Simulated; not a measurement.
# Ti2Pr2Ge2, PBE: a self-consistent calculation at fixed positions

Program: an electronic-structure code (development build), plane waves with its own PAW datasets. The cell is strained, with displaced atoms. It was generated, and needn't be a real material.

## Input

Lengths are in Å, energies in eV and positions fractional. Keys for the starting density, mixing and convergence are left out.

```yaml
crystal:
  lattice:
    - [4.202155, -0.025906, 0.0539]
    - [-0.025906, 4.049723, -0.028875]
    - [0.10306, -0.05521, 7.791079]
  atoms:
    - { symbol: Ti, position: [0.774239, 0.272161, 0.006468], spin: 1.0 }
    - { symbol: Ti, position: [0.269824, 0.818971, 0.005737], spin: 1.0 }
    - { symbol: Pr, position: [0.249763, 0.253388, 0.641321], spin: 2.0 }
    - { symbol: Pr, position: [0.730383, 0.77134, 0.329907], spin: 2.0 }
    - { symbol: Ge, position: [0.254721, 0.2508, 0.225662] }
    - { symbol: Ge, position: [0.791297, 0.74755, 0.772696] }
kpoints:
  mp_grid: { grid: [4, 5, 3], shift: [0.5, 0.0, 0.0] }
magnetization:
  spin_polarized: true
scf:
  occupations: { method: cold, width: 0.0344 }
hamiltonian:
  pseudopotentials: { kind: paw }
  xc: pbe
basis:
  ecutwfc: 420
```

## Result

- Free energy: -27461.3836 eV per cell, -4576.8973 eV per atom (its zero depends on the PAW datasets)
- Energy extrapolated to zero smearing: -27461.3842 eV per cell
- Valence electrons: 78
- k-points at the start of the run: 30
- Spin: collinear
- Total spin moment of the cell: about 6.0 μB

Electrons near each atom are the smooth valence density's integral over a sphere (radii in Å: Ti 1.40, Pr 1.40, Ge 1.40). The spheres may overlap, only waves up to 11 Å⁻¹ are summed, and the values aren't ionic charges. The spin moments are the program's own, from other spheres that don't overlap.

| Atom | Electrons | Spin moment, μB |
|---|---|---|
| Ti 1 | 10.92 | 0.28 |
| Ti 2 | 10.94 | 0.22 |
| Pr 3 | 10.46 | 2.19 |
| Pr 4 | 10.52 | 2.18 |
| Ge 5 | 13.27 | -0.03 |
| Ge 6 | 13.12 | -0.03 |

Long-wave Fourier components of the smooth valence density, as its integral over the cell times exp(-iG·r), in electrons:

| h k l | d, Å | Re | Im |
|---|---|---|---|
| 0 0 1 | 7.788 | 13.4 | -1.96 |
| 1 0 0 | 4.201 | 1.89 | -0.47 |
| 0 1 0 | 4.049 | 3.19 | -0.81 |
| 0 0 2 | 3.894 | -9.63 | -2.61 |
| 1 0 1 | 3.738 | -8.07 | 4.84 |
| 1 0 -1 | 3.658 | 10.1 | -2.96 |
| 0 1 -1 | 3.613 | 11.6 | 1.45 |
| 0 1 1 | 3.572 | -7.66 | -0.88 |
| 1 -1 0 | 2.933 | 15.6 | -3.44 |
| 1 1 0 | 2.898 | -16.7 | -2.96 |
| 1 0 2 | 2.893 | -16.5 | -1.36 |
| 0 1 -2 | 2.827 | 16.6 | -2.78 |
| 1 0 -2 | 2.820 | 13.0 | -1.64 |
| 0 1 2 | 2.787 | -12.7 | -1.83 |

This state isn't known to be the ground state. An open f shell has many self-consistent states, and a run often ends in a higher one.
